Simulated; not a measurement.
# Tb2As2, r2SCAN: a self-consistent calculation at fixed positions

Program: an electronic-structure code (development build), plane waves with its own PAW datasets. The cell is a known structure type with other elements put in, at an estimated volume. It was generated, and needn't be a real material.

## Input

Lengths are in Å, energies in eV and positions fractional. Keys for the starting density, mixing and convergence are left out.

```yaml
crystal:
  lattice:
    - [2.99389494, 2.99389494, 0.0]
    - [-2.99389494, 2.99389494, 0.0]
    - [0.0, 0.0, 5.98778989]
  atoms:
    - { symbol: Tb, position: [0.0, 0.0, 0.0], spin: 6.0 }
    - { symbol: Tb, position: [0.5, 0.5, 0.5], spin: 6.0 }
    - { symbol: As, position: [0.0, 0.0, 0.5] }
    - { symbol: As, position: [0.5, 0.5, 0.0] }
kpoints:
  mp_grid: { grid: [4, 4, 3], shift: [0.0, 0.0, 0.5] }
magnetization:
  spin_polarized: true
scf:
  occupations: { method: fermi_dirac, width: 0.0695 }
hamiltonian:
  pseudopotentials: { kind: paw }
  xc: r2scan
basis:
  ecutwfc: 500
```

## Result

- Free energy: -29650.0345 eV per cell, -7412.5086 eV per atom (its zero depends on the PAW datasets)
- Energy extrapolated to zero smearing: -29650.0310 eV per cell
- Valence electrons: 68
- k-points at the start of the run: 12
- Spin: collinear
- Total spin moment of the cell: about 12.0 μB

Electrons near each atom are the smooth valence density's integral over a sphere (radii in Å: Tb 1.40, As 1.40). The spheres may overlap, only waves up to 11 Å⁻¹ are summed, and the values aren't ionic charges. The spin moments are the program's own, from other spheres that don't overlap.

| Atom | Electrons | Spin moment, μB |
|---|---|---|
| Tb 1 | 16.60 | 5.98 |
| Tb 2 | 16.60 | 5.98 |
| As 3 | 14.24 | -0.06 |
| As 4 | 14.24 | -0.06 |

Long-wave Fourier components of the smooth valence density, as its integral over the cell times exp(-iG·r), in electrons:

| h k l | d, Å | Re | Im |
|---|---|---|---|
| 0 1 1 | 3.457 | 3.16 | 0.00 |
| 0 1 -1 | 3.457 | 3.16 | 0.00 |
| 1 0 1 | 3.457 | 3.16 | 0.00 |
| 1 0 -1 | 3.457 | 3.16 | 0.00 |
| 0 0 2 | 2.994 | 43.1 | 0.00 |
| 1 1 0 | 2.994 | 43.1 | 0.00 |
| 1 -1 0 | 2.994 | 43.1 | 0.00 |
| 1 1 2 | 2.117 | 31.4 | 0.00 |
| 1 1 -2 | 2.117 | 31.4 | 0.00 |
| 1 -1 2 | 2.117 | 31.4 | 0.00 |
| 1 -1 -2 | 2.117 | 31.4 | 0.00 |
| 0 2 0 | 2.117 | 31.4 | 0.00 |
| 2 0 0 | 2.117 | 31.4 | 0.00 |
| 0 1 3 | 1.805 | 0.55 | 0.00 |

This state isn't known to be the ground state. An open f shell has many self-consistent states, and a run often ends in a higher one.
